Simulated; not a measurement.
# O6La2V2, a composed functional: a self-consistent calculation at fixed positions

Program: an electronic-structure code (development build), plane waves with its own PAW datasets. The cell is disordered. It was generated, and needn't be a real material.

## Input

Lengths are in Å, energies in eV and positions fractional. Keys for the starting density, mixing and convergence are left out.

```yaml
crystal:
  lattice:
    - [5.177178, 1.204154, 0.279811]
    - [-0.123385, 5.689304, 0.60261]
    - [0.741065, -0.686748, 4.406553]
  atoms:
    - { symbol: O, position: [0.979512, 0.606664, 0.999745] }
    - { symbol: O, position: [0.325986, 0.348133, 0.77674] }
    - { symbol: O, position: [0.136645, 0.546972, 0.273867] }
    - { symbol: O, position: [0.39315, 0.66128, 0.252053] }
    - { symbol: O, position: [0.634097, 0.620897, 0.963853] }
    - { symbol: O, position: [0.005283, 0.250486, 0.873731] }
    - { symbol: La, position: [0.297879, 0.107867, 0.227302] }
    - { symbol: La, position: [0.797611, 0.887955, 0.550571] }
    - { symbol: V, position: [0.304674, 0.723794, 0.747493] }
    - { symbol: V, position: [0.690779, 0.395689, 0.387282] }
kpoints:
  mp_grid: { grid: [4, 3, 4], shift: [0.0, 0.5, 0.0] }
magnetization:
  spin_polarized: false
scf:
  occupations: { method: gaussian, width: 0.0352 }
  lower_state_search: "off"
hamiltonian:
  pseudopotentials: { kind: paw }
  xc: { exchange: { rpbe: 0.81, pbe: 0.19 }, correlation: lyp }
basis:
  ecutwfc: 420
```

## Result

- Free energy: -21741.2207 eV per cell, -2174.1221 eV per atom (its zero depends on the PAW datasets)
- Energy extrapolated to zero smearing: -21741.2173 eV per cell
- Valence electrons: 84
- k-points at the start of the run: 26
- Spin: not polarised

Electrons near each atom are the smooth valence density's integral over a sphere (radii in Å: O 0.95, La 1.40, V 1.40). The spheres may overlap, only waves up to 11 Å⁻¹ are summed, and the values aren't ionic charges.

| Atom | Electrons |
|---|---|
| O 1 | 5.55 |
| O 2 | 5.54 |
| O 3 | 5.64 |
| O 4 | 5.68 |
| O 5 | 5.58 |
| O 6 | 5.45 |
| La 7 | 8.39 |
| La 8 | 8.43 |
| V 9 | 12.29 |
| V 10 | 11.94 |

Long-wave Fourier components of the smooth valence density, as its integral over the cell times exp(-iG·r), in electrons:

| h k l | d, Å | Re | Im |
|---|---|---|---|
| 0 1 0 | 5.572 | -18.1 | 7.61 |
| 1 0 0 | 5.108 | -3.64 | -7.80 |
| 0 0 1 | 4.431 | 0.54 | -0.88 |
| 1 1 0 | 4.268 | 6.46 | -4.90 |
| 1 0 1 | 3.719 | 10.2 | -6.05 |
| 0 1 -1 | 3.635 | 0.76 | -1.62 |
| 1 -1 0 | 3.407 | -2.57 | 2.54 |
| 0 1 1 | 3.322 | -8.87 | 6.17 |
| 1 1 1 | 3.221 | -11.1 | -3.96 |
| 1 0 -1 | 3.069 | -0.13 | -8.44 |
| 1 -1 1 | 2.979 | -9.13 | 6.14 |
| 1 1 -1 | 2.945 | -6.73 | -7.34 |
| 0 2 0 | 2.786 | -7.12 | -5.20 |
| 1 2 0 | 2.712 | -9.71 | 7.02 |

This state isn't known to be the ground state.
